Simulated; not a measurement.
# BaSnAg2Se4, a composed functional: a self-consistent calculation at fixed positions

Program: an electronic-structure code (development build), plane waves with its own PAW datasets. The cell is disordered. It was generated, and needn't be a real material.

## Input

Lengths are in Å, energies in eV and positions fractional. Keys for the starting density, mixing and convergence are left out.

```yaml
crystal:
  lattice:
    - [7.116989, -0.467521, 0.759848]
    - [-0.534042, 5.288965, 0.985195]
    - [-0.80018, 0.565322, 6.497396]
  atoms:
    - { symbol: Ba, position: [0.588884, 0.187309, 0.382087] }
    - { symbol: Sn, position: [0.905377, 0.780231, 0.214846] }
    - { symbol: Ag, position: [0.959815, 0.19368, 0.776712] }
    - { symbol: Ag, position: [0.107047, 0.295638, 0.281598] }
    - { symbol: Se, position: [0.193173, 0.764685, 0.904725] }
    - { symbol: Se, position: [0.57808, 0.928497, 0.954483] }
    - { symbol: Se, position: [0.823318, 0.700119, 0.669706] }
    - { symbol: Se, position: [0.326646, 0.524594, 0.618244] }
kpoints:
  mp_grid: { grid: [3, 4, 3], shift: [0.0, 0.5, 0.0] }
magnetization:
  spin_polarized: false
scf:
  occupations: { method: gaussian, width: 0.0822 }
  lower_state_search: "off"
hamiltonian:
  pseudopotentials: { kind: paw }
  xc: { exchange: rpbe, correlation: lda }
basis:
  ecutwfc: 420
```

## Result

- Free energy: -49472.6815 eV per cell, -6184.0852 eV per atom (its zero depends on the PAW datasets)
- Energy extrapolated to zero smearing: -49472.6734 eV per cell
- Valence electrons: 126
- k-points at the start of the run: 18
- Spin: not polarised

Electrons near each atom are the smooth valence density's integral over a sphere (radii in Å: Ba 1.40, Sn 1.40, Ag 1.40, Se 1.40). The spheres may overlap, only waves up to 11 Å⁻¹ are summed, and the values aren't ionic charges.

| Atom | Electrons |
|---|---|
| Ba 1 | 7.33 |
| Sn 2 | 12.12 |
| Ag 3 | 17.87 |
| Ag 4 | 17.90 |
| Se 5 | 14.76 |
| Se 6 | 14.88 |
| Se 7 | 14.86 |
| Se 8 | 14.83 |

Long-wave Fourier components of the smooth valence density, as its integral over the cell times exp(-iG·r), in electrons:

| h k l | d, Å | Re | Im |
|---|---|---|---|
| 1 0 0 | 7.098 | 26.0 | -2.18 |
| 0 0 1 | 6.314 | 4.80 | 18.2 |
| 0 1 0 | 5.143 | 1.39 | 9.19 |
| 1 0 1 | 4.762 | -2.72 | -1.84 |
| 1 0 -1 | 4.675 | 2.65 | 2.45 |
| 0 1 1 | 4.669 | 9.74 | 13.5 |
| 1 -1 0 | 4.478 | 4.28 | 27.5 |
| 1 -1 -1 | 4.125 | -10.2 | 6.94 |
| 1 1 0 | 3.909 | -12.2 | 9.10 |
| 1 1 1 | 3.709 | 5.64 | 13.4 |
| 2 0 0 | 3.549 | 4.40 | -0.81 |
| 0 1 -1 | 3.538 | 35.9 | 15.0 |
| 1 -1 1 | 3.312 | -27.5 | -4.53 |
| 0 0 2 | 3.157 | -23.2 | 5.19 |

This state isn't known to be the ground state.
